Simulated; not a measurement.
# Cr2P6B2, PBE: a self-consistent calculation at fixed positions

Program: an electronic-structure code (development build), plane waves with its own PAW datasets. The cell is a known structure type with other elements put in, then strained and with its atoms displaced. It was generated, and needn't be a real material.

## Input

Lengths are in Å, energies in eV and positions fractional. Keys for the starting density, mixing and convergence are left out.

```yaml
crystal:
  lattice:
    - [2.530947, 4.518866, 0.085444]
    - [-2.778651, 4.661878, 0.024518]
    - [0.145764, -2.994396, 5.619758]
  atoms:
    - { symbol: Cr, position: [0.999424, 0.003783, 0.974731] }
    - { symbol: Cr, position: [0.486543, 0.483332, 0.501368] }
    - { symbol: P, position: [0.936618, 0.25674, 0.771685] }
    - { symbol: P, position: [0.574573, 0.940753, 0.782064] }
    - { symbol: P, position: [0.285802, 0.533092, 0.739534] }
    - { symbol: P, position: [0.112807, 0.749389, 0.267413] }
    - { symbol: P, position: [0.470324, 0.058511, 0.262366] }
    - { symbol: P, position: [0.799538, 0.392814, 0.232414] }
    - { symbol: B, position: [0.267228, 0.221067, 0.764734] }
    - { symbol: B, position: [0.730518, 0.752854, 0.226236] }
kpoints:
  mp_grid: { grid: [4, 4, 3], shift: [0.0, 0.5, 0.0] }
magnetization:
  spin_polarized: false
scf:
  occupations: { method: fermi_dirac }
  lower_state_search: "off"
hamiltonian:
  pseudopotentials: { kind: paw }
  xc: pbe
basis:
  ecutwfc: 420
```

## Result

- Free energy: -11593.5413 eV per cell, -1159.3541 eV per atom (its zero depends on the PAW datasets)
- Energy extrapolated to zero smearing: -11593.4136 eV per cell
- Valence electrons: 64
- k-points at the start of the run: 24
- Spin: not polarised

Electrons near each atom are the smooth valence density's integral over a sphere (radii in Å: Cr 1.40, P 1.39, B 1.15). The spheres may overlap, only waves up to 11 Å⁻¹ are summed, and the values aren't ionic charges.

| Atom | Electrons |
|---|---|
| Cr 1 | 14.32 |
| Cr 2 | 14.28 |
| P 3 | 5.29 |
| P 4 | 5.20 |
| P 5 | 5.14 |
| P 6 | 4.75 |
| P 7 | 5.29 |
| P 8 | 4.89 |
| B 9 | 4.09 |
| B 10 | 3.82 |

Long-wave Fourier components of the smooth valence density, as its integral over the cell times exp(-iG·r), in electrons:

| h k l | d, Å | Re | Im |
|---|---|---|---|
| 0 0 1 | 5.654 | 1.13 | 2.06 |
| 0 1 0 | 4.522 | 0.75 | -2.84 |
| 1 1 -1 | 4.399 | -0.65 | -4.80 |
| 1 0 0 | 4.372 | -0.80 | -0.98 |
| 0 1 -1 | 4.127 | 17.1 | -0.97 |
| 1 1 0 | 4.075 | 17.4 | 1.79 |
| 1 0 -1 | 3.914 | 17.0 | 1.20 |
| 0 1 1 | 3.136 | 23.5 | 1.59 |
| 1 0 1 | 3.132 | 22.9 | 2.82 |
| 1 1 -2 | 3.076 | 21.9 | -0.36 |
| 0 0 2 | 2.827 | 5.91 | 3.53 |
| 0 1 -2 | 2.762 | -1.23 | -4.72 |
| 1 1 1 | 2.760 | -0.54 | -1.32 |
| 1 2 -1 | 2.712 | 15.0 | 1.17 |

This state isn't known to be the ground state.
